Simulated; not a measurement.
# Au6Ge2Sr2, a composed functional: a self-consistent calculation at fixed positions

Program: an electronic-structure code (development build), plane waves with its own PAW datasets. The cell is strained, with displaced atoms. It was generated, and needn't be a real material.

## Input

Lengths are in Å, energies in eV and positions fractional. Keys for the starting density, mixing and convergence are left out.

```yaml
crystal:
  lattice:
    - [6.177547, -0.079166, -0.056451]
    - [-0.079166, 6.271168, -0.013696]
    - [-0.049778, -0.012077, 5.609775]
  atoms:
    - { symbol: Au, position: [0.005757, 0.496079, 0.495848] }
    - { symbol: Au, position: [0.997068, 0.994953, 0.488936] }
    - { symbol: Au, position: [0.515053, 0.997433, 0.501333] }
    - { symbol: Au, position: [0.503952, 0.499204, 0.491145] }
    - { symbol: Au, position: [0.243351, 0.24347, 0.816809] }
    - { symbol: Au, position: [0.73035, 0.747248, 0.179828] }
    - { symbol: Ge, position: [0.248957, 0.245764, 0.260631] }
    - { symbol: Ge, position: [0.751484, 0.766516, 0.730673] }
    - { symbol: Sr, position: [0.245432, 0.741945, 0.008536] }
    - { symbol: Sr, position: [0.752734, 0.245626, 0.987673] }
kpoints:
  mp_grid: { grid: [3, 3, 3], shift: [0.0, 0.5, 0.5] }
magnetization:
  spin_polarized: false
scf:
  occupations: { method: fermi_dirac }
  lower_state_search: "off"
hamiltonian:
  pseudopotentials: { kind: paw }
  xc: { exchange: r2scan, correlation: pbesol }
basis:
  ecutwfc: 500
```

## Result

- Free energy: -94809.9091 eV per cell, -9480.9909 eV per atom (its zero depends on the PAW datasets)
- Energy extrapolated to zero smearing: -94809.8191 eV per cell
- Valence electrons: 162
- k-points at the start of the run: 14
- Spin: not polarised

Electrons near each atom are the smooth valence density's integral over a sphere (radii in Å: Au 1.40, Ge 1.40, Sr 1.40). The spheres may overlap, only waves up to 11 Å⁻¹ are summed, and the values aren't ionic charges.

| Atom | Electrons |
|---|---|
| Au 1 | 17.90 |
| Au 2 | 17.99 |
| Au 3 | 17.96 |
| Au 4 | 17.96 |
| Au 5 | 17.98 |
| Au 6 | 18.01 |
| Ge 7 | 13.22 |
| Ge 8 | 13.27 |
| Sr 9 | 7.99 |
| Sr 10 | 7.99 |

Long-wave Fourier components of the smooth valence density, as its integral over the cell times exp(-iG·r), in electrons:

| h k l | d, Å | Re | Im |
|---|---|---|---|
| 0 1 0 | 6.270 | 1.86 | 0.24 |
| 1 0 0 | 6.175 | -0.74 | 1.59 |
| 0 0 1 | 5.609 | -39.0 | -2.08 |
| 1 -1 0 | 4.457 | 40.2 | 4.86 |
| 1 1 0 | 4.345 | -39.6 | -0.04 |
| 0 1 -1 | 4.190 | -5.14 | -2.58 |
| 1 0 -1 | 4.190 | -3.49 | -3.39 |
| 0 1 1 | 4.171 | 4.84 | 1.40 |
| 1 0 1 | 4.115 | 2.81 | -0.35 |
| 1 -1 -1 | 3.506 | -1.62 | 0.64 |
| 1 -1 1 | 3.473 | -1.51 | -2.29 |
| 1 1 -1 | 3.462 | 3.71 | -1.08 |
| 1 1 1 | 3.409 | -0.66 | -3.81 |
| 0 2 0 | 3.135 | -4.74 | 1.24 |

This state isn't known to be the ground state.
